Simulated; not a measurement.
# Pt3Pb, HSE06: a self-consistent calculation at fixed positions

Program: an electronic-structure code (development build), plane waves with its own PAW datasets. The cell matches entry 1538799 of the Crystallography Open Database, at 0.987 times its volume per atom.

## Input

Lengths are in Å, energies in eV and positions fractional. Keys for the starting density, mixing and convergence are left out.

```yaml
crystal:
  lattice:
    - [4.027797, 0.0, 0.0]
    - [0.0, 4.027797, 0.0]
    - [0.0, 0.0, 4.027797]
  atoms:
    - { symbol: Pt, position: [0.0, 0.5, 0.5] }
    - { symbol: Pt, position: [0.5, 0.0, 0.5] }
    - { symbol: Pt, position: [0.5, 0.5, 0.0] }
    - { symbol: Pb, position: [0.0, 0.0, 0.0] }
kpoints:
  mp_grid: { grid: [3, 3, 3], shift: [0, 0, 0] }
magnetization:
  spin_polarized: false
scf:
  occupations: { method: fermi_dirac }
hamiltonian:
  pseudopotentials: { kind: paw }
  xc: hse06
basis:
  ecutwfc: 420
```

## Result

The hybrid ran on the mesh above. Its free energy and density were then corrected to a 5×5×5 mesh, by adding the change that a PBE run showed between the two meshes.

- Free energy: -49486.3631 eV per cell, -12371.5908 eV per atom (its zero depends on the PAW datasets)
- Valence electrons: 68
- k-points at the start of the run: 4
- Spin: not polarised

Electrons near each atom are the smooth valence density's integral over a sphere (radii in Å: Pt 1.40, Pb 1.40). The spheres may overlap, only waves up to 11 Å⁻¹ are summed, and the values aren't ionic charges.

| Atom | Electrons |
|---|---|
| Pt 1 | 17.11 |
| Pt 2 | 17.11 |
| Pt 3 | 17.11 |
| Pb 4 | 12.20 |

Long-wave Fourier components of the smooth valence density, as its integral over the cell times exp(-iG·r), in electrons:

| h k l | d, Å | Re | Im |
|---|---|---|---|
| 0 0 1 | 4.028 | -3.95 | 0.00 |
| 0 1 0 | 4.028 | -3.95 | 0.00 |
| 1 0 0 | 4.028 | -3.95 | 0.00 |
| 0 1 1 | 2.848 | -3.30 | 0.00 |
| 0 1 -1 | 2.848 | -3.30 | 0.00 |
| 1 0 1 | 2.848 | -3.30 | 0.00 |
| 1 0 -1 | 2.848 | -3.30 | 0.00 |
| 1 1 0 | 2.848 | -3.30 | 0.00 |
| 1 -1 0 | 2.848 | -3.30 | 0.00 |
| 1 1 1 | 2.325 | 29.7 | 0.00 |
| 1 1 -1 | 2.325 | 29.7 | 0.00 |
| 1 -1 1 | 2.325 | 29.7 | 0.00 |
| 1 -1 -1 | 2.325 | 29.7 | 0.00 |
| 0 0 2 | 2.014 | 23.7 | 0.00 |

This state isn't known to be the ground state.
